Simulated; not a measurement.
# NaO2Cu, a composed functional: a self-consistent calculation at fixed positions

Program: an electronic-structure code (development build), plane waves with its own PAW datasets. The cell is a known structure type with other elements put in, at an estimated volume. It was generated, and needn't be a real material.

## Input

Lengths are in Å, energies in eV and positions fractional. Keys for the starting density, mixing and convergence are left out.

```yaml
crystal:
  lattice:
    - [3.134797, 0.0, 0.0]
    - [-1.567398, 2.714816, 0.0]
    - [0.0, -1.809874, 5.238828]
  atoms:
    - { symbol: Na, position: [0.0, 0.0, 0.0] }
    - { symbol: O, position: [0.234, 0.468, 0.702] }
    - { symbol: O, position: [0.766, 0.532, 0.298] }
    - { symbol: Cu, position: [0.5, 0.0, 0.5], spin: 1.0 }
kpoints:
  mp_grid: { grid: [7, 7, 4], shift: [0, 0, 0] }
magnetization:
  spin_polarized: true
scf:
  occupations: { method: fermi_dirac }
hamiltonian:
  pseudopotentials: { kind: paw }
  xc:
    exchange: pbe
    correlation: pbe
    exx: { coeff: 0.494, omega: 0.204 }
basis:
  ecutwfc: 420
```

## Result

- Free energy: -9242.2940 eV per cell, -2310.5735 eV per atom (its zero depends on the PAW datasets)
- Energy extrapolated to zero smearing: -9242.2940 eV per cell
- Valence electrons: 40
- k-points at the start of the run: 60
- Spin: collinear
- Total spin moment of the cell: about 2.0 μB

Electrons near each atom are the smooth valence density's integral over a sphere (radii in Å: Na 1.40, O 0.95, Cu 1.40). The spheres may overlap, only waves up to 11 Å⁻¹ are summed, and the values aren't ionic charges. The spin moments are the program's own, from other spheres that don't overlap.

| Atom | Electrons | Spin moment, μB |
|---|---|---|
| Na 1 | 8.53 | 0.00 |
| O 2 | 5.65 | 0.46 |
| O 3 | 5.65 | 0.46 |
| Cu 4 | 18.53 | 1.18 |

Long-wave Fourier components of the smooth valence density, as its integral over the cell times exp(-iG·r), in electrons:

| h k l | d, Å | Re | Im |
|---|---|---|---|
| 0 0 1 | 5.239 | -12.4 | 0.00 |
| 0 1 -1 | 2.675 | -6.32 | 0.00 |
| 1 -1 0 | 2.675 | -6.32 | 0.00 |
| 1 0 0 | 2.675 | -6.32 | 0.00 |
| 0 0 2 | 2.619 | 12.9 | 0.00 |
| 0 1 0 | 2.566 | 11.6 | 0.00 |
| 1 -1 1 | 2.566 | 11.6 | 0.00 |
| 1 0 -1 | 2.566 | 11.6 | 0.00 |
| 0 1 -2 | 2.233 | 24.4 | 0.00 |
| 1 0 1 | 2.233 | 24.4 | 0.00 |
| 1 -1 -1 | 2.233 | 24.4 | 0.00 |
| 0 1 1 | 2.055 | -3.10 | 0.00 |
| 1 -1 2 | 2.055 | -3.10 | 0.00 |
| 1 0 -2 | 2.055 | -3.10 | 0.00 |

This state isn't known to be the ground state.
